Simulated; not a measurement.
# Gd3Pd3In3, PBE: a self-consistent calculation at fixed positions

Program: an electronic-structure code (development build), plane waves with its own PAW datasets. The cell is a known structure type with other elements put in, then strained and with its atoms displaced. It was generated, and needn't be a real material.

## Input

Lengths are in Å, energies in eV and positions fractional. Keys for the starting density, mixing and convergence are left out.

```yaml
crystal:
  lattice:
    - [3.793807, 6.85205, 0.143398]
    - [-3.930173, 6.930782, -0.05687]
    - [0.103483, 0.025814, 3.839447]
  atoms:
    - { symbol: Gd, position: [0.639864, 0.349168, 0.023871] }
    - { symbol: Gd, position: [0.417231, 0.035737, 0.95611] }
    - { symbol: Gd, position: [0.998937, 0.582084, 0.996142] }
    - { symbol: Pd, position: [0.035797, 0.972428, 0.891791] }
    - { symbol: Pd, position: [0.653431, 0.653306, 0.495649] }
    - { symbol: Pd, position: [0.340802, 0.326865, 0.518639] }
    - { symbol: In, position: [0.249854, 0.753576, 0.507852] }
    - { symbol: In, position: [0.733761, 0.036043, 0.473714] }
    - { symbol: In, position: [0.96492, 0.245911, 0.569018] }
kpoints:
  mp_grid: { grid: [3, 3, 5], shift: [0.5, 0.0, 0.5] }
magnetization:
  spin_polarized: false
scf:
  occupations: { method: fermi_dirac }
  lower_state_search: "off"
hamiltonian:
  pseudopotentials: { kind: paw }
  xc: pbe
basis:
  ecutwfc: 420
```

## Result

- Free energy: -65690.7161 eV per cell, -7298.9685 eV per atom (its zero depends on the PAW datasets)
- Energy extrapolated to zero smearing: -65689.4245 eV per cell
- Valence electrons: 147
- k-points at the start of the run: 23
- Spin: not polarised

Electrons near each atom are the smooth valence density's integral over a sphere (radii in Å: Gd 1.40, Pd 1.40, In 1.40). The spheres may overlap, only waves up to 11 Å⁻¹ are summed, and the values aren't ionic charges.

| Atom | Electrons |
|---|---|
| Gd 1 | 16.00 |
| Gd 2 | 15.89 |
| Gd 3 | 15.81 |
| Pd 4 | 17.81 |
| Pd 5 | 17.22 |
| Pd 6 | 17.37 |
| In 7 | 11.82 |
| In 8 | 11.68 |
| In 9 | 11.78 |

Long-wave Fourier components of the smooth valence density, as its integral over the cell times exp(-iG·r), in electrons:

| h k l | d, Å | Re | Im |
|---|---|---|---|
| 1 1 0 | 6.890 | 5.09 | 2.24 |
| 0 1 0 | 6.791 | 3.32 | -9.43 |
| 1 0 0 | 6.673 | -0.24 | 2.93 |
| 1 2 0 | 3.983 | 23.1 | -1.61 |
| 2 1 0 | 3.911 | 24.1 | 6.30 |
| 1 -1 0 | 3.857 | 2.80 | -16.2 |
| 0 0 1 | 3.835 | -5.93 | 14.5 |
| 2 2 0 | 3.445 | 16.8 | -8.12 |
| 1 0 1 | 3.403 | 19.2 | 9.30 |
| 0 1 -1 | 3.398 | 6.49 | -12.6 |
| 0 2 0 | 3.396 | 3.72 | -4.83 |
| 1 1 1 | 3.371 | 4.57 | 6.50 |
| 2 0 0 | 3.337 | 7.85 | -5.31 |
| 1 1 -1 | 3.332 | -4.30 | -0.57 |

This state isn't known to be the ground state.
